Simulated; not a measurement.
# AlBiS4, r2SCAN: a self-consistent calculation at fixed positions

Program: an electronic-structure code (development build), plane waves with its own PAW datasets. The cell is a known structure type with other elements put in, then strained and with its atoms displaced. It was generated, and needn't be a real material.

## Input

Lengths are in Å, energies in eV and positions fractional. Keys for the starting density, mixing and convergence are left out.

```yaml
crystal:
  lattice:
    - [-2.893655, 3.010498, 4.087609]
    - [3.149944, -2.98538, 4.258202]
    - [2.90715, 2.998875, -4.069074]
  atoms:
    - { symbol: Al, position: [0.986424, 0.98108, 0.949809] }
    - { symbol: Bi, position: [0.181441, 0.685199, 0.426956] }
    - { symbol: S, position: [0.428896, 0.331227, 0.513931] }
    - { symbol: S, position: [0.619965, 0.139924, 0.020442] }
    - { symbol: S, position: [0.836974, 0.874667, 0.513792] }
    - { symbol: S, position: [0.06679, 0.535009, 0.910713] }
kpoints:
  mp_grid: { grid: [4, 4, 4], shift: [0.5, 0.5, 0.5] }
magnetization:
  spin_polarized: false
scf:
  occupations: { method: fermi_dirac }
  lower_state_search: "off"
hamiltonian:
  pseudopotentials: { kind: paw }
  xc: r2scan
basis:
  ecutwfc: 500
```

## Result

- Free energy: -16574.4358 eV per cell, -2762.4060 eV per atom (its zero depends on the PAW datasets)
- Energy extrapolated to zero smearing: -16574.3781 eV per cell
- Valence electrons: 42
- k-points at the start of the run: 32
- Spin: not polarised

Electrons near each atom are the smooth valence density's integral over a sphere (radii in Å: Al 1.40, Bi 1.40, S 1.32). The spheres may overlap, only waves up to 11 Å⁻¹ are summed, and the values aren't ionic charges.

| Atom | Electrons |
|---|---|
| Al 1 | 2.26 |
| Bi 2 | 12.76 |
| S 3 | 5.02 |
| S 4 | 5.08 |
| S 5 | 5.49 |
| S 6 | 5.23 |

Long-wave Fourier components of the smooth valence density, as its integral over the cell times exp(-iG·r), in electrons:

| h k l | d, Å | Re | Im |
|---|---|---|---|
| 0 1 0 | 5.046 | -3.57 | 7.43 |
| 1 0 0 | 4.888 | 5.20 | -6.95 |
| 0 1 -1 | 4.861 | -0.13 | -10.8 |
| 1 0 -1 | 4.757 | 2.31 | 7.94 |
| 0 0 1 | 4.272 | -8.76 | -1.86 |
| 1 -1 0 | 4.254 | -9.83 | -1.29 |
| 1 1 -1 | 4.167 | -8.70 | -3.94 |
| 1 1 0 | 3.057 | 3.39 | 15.7 |
| 0 2 -1 | 3.037 | 11.1 | -6.94 |
| 1 -1 -1 | 3.024 | -1.94 | -1.88 |
| 1 -1 1 | 3.005 | -2.45 | 4.27 |
| 2 0 -1 | 2.920 | 8.35 | -6.15 |
| 1 1 -2 | 2.914 | 6.56 | 8.81 |
| 0 1 1 | 2.619 | 3.87 | -6.09 |

This state isn't known to be the ground state.
